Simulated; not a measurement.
# Be2O2Cd, PBE: a self-consistent calculation at fixed positions

Program: an electronic-structure code (development build), plane waves with its own PAW datasets. The cell is a crystal's, with a point defect. It was generated, and needn't be a real material.

## Input

Lengths are in Å, energies in eV and positions fractional. Keys for the starting density, mixing and convergence are left out.

```yaml
crystal:
  lattice:
    - [3.384411, 0.002044, 0.014085]
    - [-1.690435, 2.937853, 0.007745]
    - [0.022851, 0.027703, 5.461668]
  atoms:
    - { symbol: Be, position: [0.272761, 0.602357, 0.036493] }
    - { symbol: Be, position: [0.701961, 0.294, 0.497804] }
    - { symbol: O, position: [0.28973, 0.618031, 0.379894] }
    - { symbol: O, position: [0.621978, 0.342205, 0.831872] }
    - { symbol: Cd, position: [0.935858, 0.067974, 0.791227] }
kpoints:
  mp_grid: { grid: [6, 6, 4], shift: [0.0, 0.0, 0.0] }
magnetization:
  spin_polarized: false
scf:
  occupations: { method: fermi_dirac }
  lower_state_search: "off"
hamiltonian:
  pseudopotentials: { kind: paw }
  xc: pbe
basis:
  ecutwfc: 420
```

## Result

- Free energy: -9567.9305 eV per cell, -1913.5861 eV per atom (its zero depends on the PAW datasets)
- Energy extrapolated to zero smearing: -9567.9009 eV per cell
- Valence electrons: 36
- k-points at the start of the run: 76
- Spin: not polarised

Electrons near each atom are the smooth valence density's integral over a sphere (radii in Å: Be 1.31, O 0.95, Cd 1.40). The spheres may overlap, only waves up to 11 Å⁻¹ are summed, and the values aren't ionic charges.

| Atom | Electrons |
|---|---|
| Be 1 | 2.12 |
| Be 2 | 2.24 |
| O 3 | 5.56 |
| O 4 | 5.93 |
| Cd 5 | 20.03 |

Long-wave Fourier components of the smooth valence density, as its integral over the cell times exp(-iG·r), in electrons:

| h k l | d, Å | Re | Im |
|---|---|---|---|
| 0 0 1 | 5.461 | 3.16 | 17.5 |
| 0 1 0 | 2.939 | 5.98 | -6.31 |
| 1 0 0 | 2.934 | 7.80 | 3.89 |
| 1 -1 0 | 2.931 | 5.46 | 9.58 |
| 0 0 2 | 2.731 | -12.1 | 13.8 |
| 0 1 1 | 2.599 | 13.4 | 6.23 |
| 1 0 1 | 2.598 | -7.55 | 13.7 |
| 1 -1 1 | 2.585 | 0.51 | 6.58 |
| 1 -1 -1 | 2.580 | 5.92 | -10.3 |
| 0 1 -1 | 2.577 | -5.86 | -15.1 |
| 1 0 -1 | 2.572 | 11.8 | -3.94 |
| 1 0 2 | 2.011 | -6.96 | -2.79 |
| 0 1 2 | 2.010 | -4.66 | 5.26 |
| 1 -1 2 | 2.000 | -8.72 | -2.90 |

This state isn't known to be the ground state.
